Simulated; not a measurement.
# Ce4As3GaRh4, PBE +U: a self-consistent calculation at fixed positions

Program: an electronic-structure code (development build), plane waves with its own PAW datasets. The cell is a crystal's, with a point defect. It was generated, and needn't be a real material.

## Input

Lengths are in Å, energies in eV and positions fractional. Keys for the starting density, mixing and convergence are left out.

```yaml
crystal:
  lattice:
    - [7.711237, 0.006318, 0.01812]
    - [0.003612, 4.395022, 0.003903]
    - [0.017711, 0.006673, 7.572703]
  atoms:
    - { symbol: Ce, position: [0.996069, 0.169887, 0.766984] }
    - { symbol: Ce, position: [0.499922, 0.776292, 0.222769] }
    - { symbol: Ce, position: [0.510936, 0.191009, 0.771031] }
    - { symbol: Ce, position: [0.995912, 0.726699, 0.265995] }
    - { symbol: As, position: [0.243165, 0.264639, 0.10574] }
    - { symbol: As, position: [0.262268, 0.71701, 0.594212] }
    - { symbol: As, position: [0.730554, 0.243263, 0.434984] }
    - { symbol: Ga, position: [0.760469, 0.757326, 0.907746] }
    - { symbol: Rh, position: [0.278038, 0.252729, 0.423259] }
    - { symbol: Rh, position: [0.203969, 0.747708, 0.941624] }
    - { symbol: Rh, position: [0.741047, 0.31224, 0.070136] }
    - { symbol: Rh, position: [0.71583, 0.768308, 0.580048] }
kpoints:
  mp_grid: { grid: [3, 4, 3], shift: [0.5, 0.5, 0.0] }
magnetization:
  spin_polarized: false
scf:
  occupations: { method: fermi_dirac }
hamiltonian:
  pseudopotentials: { kind: paw }
  xc: pbe
  hubbard:
    projectors: all-electron-ortho-atomic
    sites: [{ species: Ce, l: f, u_eff: 5.2 }]
basis:
  ecutwfc: 420
```

## Result

- Free energy: -70267.6446 eV per cell, -5855.6370 eV per atom (its zero depends on the PAW datasets)
- Energy extrapolated to zero smearing: -70267.3956 eV per cell
- Valence electrons: 174
- k-points at the start of the run: 18
- Spin: not polarised

Electrons near each atom are the smooth valence density's integral over a sphere (radii in Å: Ce 1.40, As 1.40, Ga 1.40, Rh 1.40). The spheres may overlap, only waves up to 11 Å⁻¹ are summed, and the values aren't ionic charges.

| Atom | Electrons |
|---|---|
| Ce 1 | 9.30 |
| Ce 2 | 9.29 |
| Ce 3 | 9.30 |
| Ce 4 | 9.26 |
| As 5 | 14.35 |
| As 6 | 14.18 |
| As 7 | 14.27 |
| Ga 8 | 12.48 |
| Rh 9 | 16.34 |
| Rh 10 | 16.36 |
| Rh 11 | 16.35 |
| Rh 12 | 16.42 |

Eigenvalues of the Hubbard occupation matrices (for one spin):

- Ce 1 4f: 0.01 0.01 0.01 0.01 0.02 0.02 0.35
- Ce 2 4f: 0.01 0.01 0.01 0.01 0.01 0.02 0.37
- Ce 3 4f: 0.01 0.01 0.01 0.02 0.02 0.03 0.34
- Ce 4 4f: 0.01 0.01 0.01 0.01 0.01 0.02 0.39

Long-wave Fourier components of the smooth valence density, as its integral over the cell times exp(-iG·r), in electrons:

| h k l | d, Å | Re | Im |
|---|---|---|---|
| 1 0 0 | 7.711 | -3.87 | -0.15 |
| 0 0 1 | 7.573 | 1.08 | -0.41 |
| 1 0 1 | 5.416 | 4.16 | 0.30 |
| 1 0 -1 | 5.390 | 13.8 | -2.99 |
| 0 1 0 | 4.395 | -0.33 | 0.48 |
| 2 0 0 | 3.856 | -65.8 | -10.3 |
| 1 1 0 | 3.821 | -0.66 | 6.51 |
| 1 -1 0 | 3.816 | -1.64 | -3.37 |
| 0 1 1 | 3.804 | -25.0 | 8.68 |
| 0 1 -1 | 3.798 | 17.7 | -6.29 |
| 0 0 2 | 3.786 | 26.2 | -3.56 |
| 2 0 1 | 3.442 | 6.60 | -4.39 |
| 2 0 -1 | 3.429 | -0.49 | -6.28 |
| 1 1 1 | 3.417 | 3.80 | 1.18 |

This state isn't known to be the ground state.
